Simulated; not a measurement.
# Lu2Si2Au2, a composed functional: a self-consistent calculation at fixed positions

Program: an electronic-structure code (development build), plane waves with its own PAW datasets. The cell is strained, with displaced atoms. It was generated, and needn't be a real material.

## Input

Lengths are in Å, energies in eV and positions fractional. Keys for the starting density, mixing and convergence are left out.

```yaml
crystal:
  lattice:
    - [2.18127, 3.694402, 0.1177]
    - [-2.050479, 3.61889, 0.128023]
    - [-0.017301, 0.237755, 7.185617]
  atoms:
    - { symbol: Lu, position: [0.005608, 0.992937, 0.999276] }
    - { symbol: Lu, position: [0.997831, 0.964672, 0.530864] }
    - { symbol: Si, position: [0.3647, 0.291363, 0.295988] }
    - { symbol: Si, position: [0.318451, 0.372716, 0.704617] }
    - { symbol: Au, position: [0.646267, 0.686647, 0.223117] }
    - { symbol: Au, position: [0.651237, 0.684704, 0.756028] }
kpoints:
  mp_grid: { grid: [3, 3, 2], shift: [0, 0, 0] }
magnetization:
  spin_polarized: false
scf:
  occupations: { method: gaussian, width: 0.2006 }
hamiltonian:
  pseudopotentials: { kind: paw }
  xc: { preset: r2scan0, exx: 0.295 }
basis:
  ecutwfc: 500
```

## Result

The hybrid ran on the mesh above. Its free energy and density were then corrected to a 5×5×3 mesh, by adding the change that an r2SCAN run showed between the two meshes.

- Free energy: -57077.9097 eV per cell, -9512.9849 eV per atom (its zero depends on the PAW datasets)
- Valence electrons: 96
- k-points at the start of the run: 10
- Spin: not polarised

Electrons near each atom are the smooth valence density's integral over a sphere (radii in Å: Lu 1.40, Si 1.40, Au 1.40). The spheres may overlap, only waves up to 11 Å⁻¹ are summed, and the values aren't ionic charges.

| Atom | Electrons |
|---|---|
| Lu 1 | 22.81 |
| Lu 2 | 23.08 |
| Si 3 | 3.61 |
| Si 4 | 3.80 |
| Au 5 | 18.24 |
| Au 6 | 18.30 |

Long-wave Fourier components of the smooth valence density, as the integral over the cell of the density times exp(-iG·r), in electrons:

| h k l | d, Å | Re | Im |
|---|---|---|---|
| 0 0 1 | 7.173 | 2.14 | 4.74 |
| 1 0 0 | 3.718 | 20.0 | 18.8 |
| 1 1 0 | 3.649 | 22.1 | -15.8 |
| 0 1 0 | 3.604 | 25.0 | 27.1 |
| 0 0 2 | 3.587 | 7.54 | -10.5 |
| 1 1 1 | 3.344 | -1.15 | -3.60 |
| 1 0 1 | 3.340 | -1.06 | 6.12 |
| 0 1 1 | 3.271 | -1.08 | 2.63 |
| 1 0 -1 | 3.264 | -0.71 | -2.19 |
| 0 1 -1 | 3.171 | 1.27 | -2.73 |
| 1 1 -1 | 3.168 | 0.76 | -10.1 |
| 1 1 2 | 2.648 | 40.0 | 15.4 |
| 1 0 2 | 2.619 | 44.7 | -19.7 |
| 0 1 2 | 2.593 | 41.7 | -17.7 |

This state isn't known to be the ground state.
